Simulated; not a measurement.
# O6Ge2Cu2, r2SCAN: a self-consistent calculation at fixed positions

Program: an electronic-structure code (development build), plane waves with its own PAW datasets. The cell is strained, with displaced atoms. It was generated, and needn't be a real material.

## Input

Lengths are in Å, energies in eV and positions fractional. Keys for the starting density, mixing and convergence are left out.

```yaml
crystal:
  lattice:
    - [4.898027, -0.054322, -0.062383]
    - [-0.096196, 8.548229, -0.037517]
    - [-0.038079, -0.012932, 3.0275]
  atoms:
    - { symbol: O, position: [0.809371, 0.150771, 0.467479] }
    - { symbol: O, position: [0.206879, 0.663051, 0.497949] }
    - { symbol: O, position: [0.327183, 0.985077, 0.959325] }
    - { symbol: O, position: [0.717645, 0.466992, 0.998378] }
    - { symbol: Ge, position: [0.096386, 0.008047, 0.521781] }
    - { symbol: Ge, position: [0.94415, 0.514782, 0.464432] }
    - { symbol: Cu, position: [0.525016, 0.257429, 0.009719] }
    - { symbol: Cu, position: [0.493352, 0.76839, 0.991035] }
    - { symbol: O, position: [0.804994, 0.816963, 0.485711] }
    - { symbol: O, position: [0.142449, 0.354952, 0.44645] }
kpoints:
  mp_grid: { grid: [4, 2, 6], shift: [0.5, 0.5, 0.0] }
magnetization:
  spin_polarized: false
scf:
  occupations: { method: gaussian, width: 0.0603 }
  lower_state_search: "off"
hamiltonian:
  pseudopotentials: { kind: paw }
  xc: r2scan
basis:
  ecutwfc: 500
```

## Result

- Free energy: -25269.9618 eV per cell, -2526.9962 eV per atom (its zero depends on the PAW datasets)
- Energy extrapolated to zero smearing: -25269.9532 eV per cell
- Valence electrons: 102
- k-points at the start of the run: 24
- Spin: not polarised

Electrons near each atom are the smooth valence density's integral over a sphere (radii in Å: O 0.95, Ge 1.40, Cu 1.40). The spheres may overlap, only waves up to 11 Å⁻¹ are summed, and the values aren't ionic charges.

| Atom | Electrons |
|---|---|
| O 1 | 5.53 |
| O 2 | 5.61 |
| O 3 | 5.72 |
| O 4 | 5.71 |
| Ge 5 | 13.54 |
| Ge 6 | 14.41 |
| Cu 7 | 18.13 |
| Cu 8 | 18.27 |
| O 9 | 5.49 |
| O 10 | 5.65 |

Long-wave Fourier components of the smooth valence density, as the integral over the cell of the density times exp(-iG·r), in electrons:

| h k l | d, Å | Re | Im |
|---|---|---|---|
| 0 1 0 | 8.546 | 0.50 | 0.72 |
| 1 0 0 | 4.896 | -7.94 | 0.57 |
| 1 -1 0 | 4.290 | -9.27 | -8.71 |
| 0 2 0 | 4.273 | -9.28 | 4.61 |
| 1 1 0 | 4.208 | -0.08 | -10.6 |
| 1 -2 0 | 3.256 | 41.1 | 1.62 |
| 1 2 0 | 3.184 | 39.4 | -11.8 |
| 0 0 1 | 3.027 | 1.77 | -2.54 |
| 0 1 -1 | 2.861 | 4.20 | -6.65 |
| 0 3 0 | 2.849 | -1.86 | -3.49 |
| 0 1 1 | 2.845 | -1.66 | 2.78 |
| 1 0 -1 | 2.604 | -53.3 | 6.09 |
| 1 0 1 | 2.546 | -47.9 | 0.99 |
| 1 -1 -1 | 2.494 | -5.22 | -9.15 |

This state isn't known to be the ground state.
